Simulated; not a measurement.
# Cs3AlF6, r2SCAN with spin-orbit coupling: a self-consistent calculation at fixed positions

Program: an electronic-structure code (development build), plane waves with its own PAW datasets. The cell is strained, with displaced atoms. It was generated, and needn't be a real material.

## Input

Lengths are in Å, energies in eV and positions fractional. Keys for the starting density, mixing and convergence are left out.

```yaml
crystal:
  lattice:
    - [-0.042559, 4.68026, 4.67752]
    - [4.697763, -0.051297, 4.686258]
    - [4.636613, 4.627848, 0.009853]
  atoms:
    - { symbol: Cs, position: [0.236318, 0.277341, 0.238374] }
    - { symbol: Cs, position: [0.75965, 0.735675, 0.764399] }
    - { symbol: Cs, position: [0.96157, 0.995765, 0.033195] }
    - { symbol: Al, position: [0.473596, 0.490598, 0.485907] }
    - { symbol: F, position: [0.316387, 0.691231, 0.304949] }
    - { symbol: F, position: [0.304228, 0.68137, 0.719618] }
    - { symbol: F, position: [0.721815, 0.309787, 0.675959] }
    - { symbol: F, position: [0.707037, 0.296378, 0.313508] }
    - { symbol: F, position: [0.281398, 0.322653, 0.74099] }
    - { symbol: F, position: [0.688333, 0.686336, 0.315663] }
kpoints:
  mp_grid: { grid: [4, 4, 4], shift: [0.0, 0.0, 0.0] }
magnetization:
  noncollinear: true
  spin_orbit: true
scf:
  occupations: { method: gaussian, width: 0.0522 }
hamiltonian:
  pseudopotentials: { kind: paw_fr }
  xc: r2scan
basis:
  ecutwfc: 500
```

## Result

- Free energy: -22433.0363 eV per cell, -2243.3036 eV per atom (its zero depends on the PAW datasets)
- Energy extrapolated to zero smearing: -22433.0363 eV per cell
- Valence electrons: 72
- k-points at the start of the run: 36
- Spin: spinor wavefunctions, with every site's spin moment under 0.01 μB

Electrons near each atom are the smooth valence density's integral over a sphere (radii in Å: Cs 1.40, Al 1.40, F 0.96). The spheres may overlap, only waves up to 11 Å⁻¹ are summed, and the values aren't ionic charges.

| Atom | Electrons |
|---|---|
| Cs 1 | 6.68 |
| Cs 2 | 6.67 |
| Cs 3 | 6.73 |
| Al 4 | 4.85 |
| F 5 | 6.85 |
| F 6 | 6.74 |
| F 7 | 6.73 |
| F 8 | 6.80 |
| F 9 | 6.79 |
| F 10 | 6.76 |

Long-wave Fourier components of the smooth valence density, as its integral over the cell times exp(-iG·r), in electrons:

| h k l | d, Å | Re | Im |
|---|---|---|---|
| 0 1 0 | 5.452 | -12.1 | 0.02 |
| 1 0 0 | 5.439 | -6.33 | 1.57 |
| 1 1 1 | 5.373 | -10.7 | 1.44 |
| 0 0 1 | 5.358 | -6.67 | -0.65 |
| 0 1 1 | 4.688 | 10.9 | -1.82 |
| 1 0 1 | 4.679 | 11.8 | -1.88 |
| 1 1 0 | 4.677 | 11.7 | 0.20 |
| 1 -1 0 | 3.349 | 4.48 | 4.71 |
| 1 2 1 | 3.317 | 6.96 | 0.13 |
| 2 1 1 | 3.308 | 5.02 | 1.73 |
| 0 1 -1 | 3.307 | 5.07 | 1.76 |
| 1 0 -1 | 3.304 | 2.98 | -3.72 |
| 1 1 2 | 3.276 | 3.97 | -2.25 |
| 0 2 1 | 2.846 | 2.80 | 0.99 |

This state isn't known to be the ground state.
